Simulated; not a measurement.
# PbGe4O9H, a composed functional: a self-consistent calculation at fixed positions

Program: an electronic-structure code (development build), plane waves with its own PAW datasets. The cell is a crystal's, with a point defect. It was generated, and needn't be a real material.

## Input

Lengths are in Å, energies in eV and positions fractional. Keys for the starting density, mixing and convergence are left out.

```yaml
crystal:
  lattice:
    - [3.728751, 5.672029, -0.14985]
    - [3.887347, -5.773558, 0.238405]
    - [5.534853, 0.068058, -4.398174]
  atoms:
    - { symbol: Pb, position: [0.997555, 0.998014, 0.011832] }
    - { symbol: Ge, position: [0.310576, 0.690943, 0.998164] }
    - { symbol: O, position: [0.864332, 0.721464, 0.51696] }
    - { symbol: O, position: [0.27766, 0.137507, 0.486217] }
    - { symbol: Ge, position: [0.601322, 0.187164, 0.322967] }
    - { symbol: Ge, position: [0.789413, 0.375336, 0.696502] }
    - { symbol: O, position: [0.76674, 0.247629, 0.993968] }
    - { symbol: Ge, position: [0.991997, 0.017609, 0.495615] }
    - { symbol: O, position: [0.157341, 0.315368, 0.150454] }
    - { symbol: O, position: [0.696354, 0.854249, 0.850315] }
    - { symbol: O, position: [0.451474, 0.087276, 0.84071] }
    - { symbol: O, position: [0.917072, 0.552672, 0.14379] }
    - { symbol: O, position: [0.476549, 0.847458, 0.643873] }
    - { symbol: O, position: [0.152463, 0.511836, 0.353218] }
    - { symbol: H, position: [0.268633, 0.596991, 0.567115] }
kpoints:
  mp_grid: { grid: [4, 4, 4], shift: [0.0, 0.5, 0.5] }
magnetization:
  spin_polarized: false
scf:
  occupations: { method: fermi_dirac }
  lower_state_search: "off"
hamiltonian:
  pseudopotentials: { kind: paw }
  xc: { exchange: { b88: 0.86, slater: 0.14 }, correlation: pbe }
basis:
  ecutwfc: 420
```

## Result

- Free energy: -34139.5342 eV per cell, -2275.9689 eV per atom (its zero depends on the PAW datasets)
- Energy extrapolated to zero smearing: -34139.4669 eV per cell
- Valence electrons: 125
- k-points at the start of the run: 32
- Spin: not polarised

Electrons near each atom are the smooth valence density's integral over a sphere (radii in Å: Pb 1.40, Ge 1.40, O 0.95, H 0.66). The spheres may overlap, only waves up to 11 Å⁻¹ are summed, and the values aren't ionic charges.

| Atom | Electrons |
|---|---|
| Pb 1 | 11.74 |
| Ge 2 | 14.91 |
| O 3 | 5.70 |
| O 4 | 5.83 |
| Ge 5 | 14.10 |
| Ge 6 | 14.04 |
| O 7 | 5.72 |
| Ge 8 | 14.93 |
| O 9 | 5.75 |
| O 10 | 5.80 |
| O 11 | 5.75 |
| O 12 | 5.69 |
| O 13 | 5.73 |
| O 14 | 5.73 |
| H 15 | 0.46 |

Long-wave Fourier components of the smooth valence density, as its integral over the cell times exp(-iG·r), in electrons:

| h k l | d, Å | Re | Im |
|---|---|---|---|
| 1 0 1 | 5.897 | -14.5 | -15.2 |
| 0 1 1 | 5.880 | -15.2 | 15.0 |
| 1 -1 0 | 5.712 | -13.9 | -0.02 |
| 0 1 0 | 4.536 | 13.8 | -9.50 |
| 0 0 1 | 4.455 | 1.29 | 0.45 |
| 1 0 0 | 4.321 | 12.2 | 7.51 |
| 1 -1 1 | 3.630 | -9.10 | 11.2 |
| 1 1 1 | 3.562 | 30.0 | 1.38 |
| 1 1 2 | 3.436 | 2.79 | -1.65 |
| 1 -1 -1 | 3.407 | -9.93 | 14.9 |
| 2 -1 1 | 3.336 | 2.99 | -6.47 |
| 1 -2 -1 | 3.326 | 4.68 | -5.41 |
| 0 2 1 | 3.091 | -25.1 | 0.93 |
| 1 0 2 | 3.090 | 20.8 | -28.5 |

This state isn't known to be the ground state.
